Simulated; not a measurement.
# B4Tm2P4, r2SCAN: a self-consistent calculation at fixed positions

Program: an electronic-structure code (development build), plane waves with its own PAW datasets. The cell is a known structure type with other elements put in, then strained and with its atoms displaced. It was generated, and needn't be a real material.

## Input

Lengths are in Å, energies in eV and positions fractional. Keys for the starting density, mixing and convergence are left out.

```yaml
crystal:
  lattice:
    - [5.840276, 0.12298, -0.018118]
    - [0.12298, 6.158563, 0.057133]
    - [-0.011818, 0.037266, 4.029927]
  atoms:
    - { symbol: B, position: [0.364426, 0.850979, 0.518491] }
    - { symbol: B, position: [0.148267, 0.343403, 0.530384] }
    - { symbol: B, position: [0.629109, 0.144428, 0.507465] }
    - { symbol: B, position: [0.868286, 0.618924, 0.465106] }
    - { symbol: Tm, position: [0.986594, 0.997782, 0.993998] }
    - { symbol: Tm, position: [0.51192, 0.493414, 0.998641] }
    - { symbol: P, position: [0.176052, 0.65821, 0.473313] }
    - { symbol: P, position: [0.327817, 0.170637, 0.484176] }
    - { symbol: P, position: [0.819708, 0.351369, 0.471006] }
    - { symbol: P, position: [0.666953, 0.865572, 0.489869] }
kpoints:
  mp_grid: { grid: [3, 3, 5], shift: [0.5, 0.5, 0.0] }
magnetization:
  spin_polarized: false
scf:
  occupations: { method: methfessel_paxton, width: 0.1007 }
  lower_state_search: standard
hamiltonian:
  pseudopotentials: { kind: paw }
  xc: r2scan
basis:
  ecutwfc: 500
```

## Result

- Free energy: -29504.0109 eV per cell, -2950.4011 eV per atom (its zero depends on the PAW datasets)
- Energy extrapolated to zero smearing: -29504.0178 eV per cell
- Valence electrons: 78
- k-points at the start of the run: 23
- Spin: not polarised

Electrons near each atom are the smooth valence density's integral over a sphere (radii in Å: B 1.15, Tm 1.40, P 1.39). The spheres may overlap, only waves up to 11 Å⁻¹ are summed, and the values aren't ionic charges.

| Atom | Electrons |
|---|---|
| B 1 | 3.59 |
| B 2 | 3.77 |
| B 3 | 3.82 |
| B 4 | 3.56 |
| Tm 5 | 20.93 |
| Tm 6 | 20.96 |
| P 7 | 5.56 |
| P 8 | 5.94 |
| P 9 | 5.72 |
| P 10 | 5.63 |

Long-wave Fourier components of the smooth valence density, as its integral over the cell times exp(-iG·r), in electrons:

| h k l | d, Å | Re | Im |
|---|---|---|---|
| 0 1 0 | 6.154 | -0.18 | -1.30 |
| 1 0 0 | 5.837 | -0.59 | 2.98 |
| 1 1 0 | 4.324 | 30.6 | 1.51 |
| 1 -1 0 | 4.151 | 29.9 | -0.89 |
| 0 0 1 | 4.029 | 17.4 | -0.34 |
| 0 1 1 | 3.400 | 0.36 | 1.07 |
| 0 1 -1 | 3.342 | -0.29 | -0.96 |
| 1 0 -1 | 3.326 | -0.09 | 2.79 |
| 1 0 1 | 3.306 | 0.91 | 2.97 |
| 0 2 0 | 3.077 | 28.1 | 2.06 |
| 1 1 1 | 2.960 | 35.4 | 1.62 |
| 1 1 -1 | 2.936 | 35.1 | 0.09 |
| 2 0 0 | 2.918 | 25.9 | 0.17 |
| 1 -1 -1 | 2.916 | 35.7 | -1.75 |

This state isn't known to be the ground state.
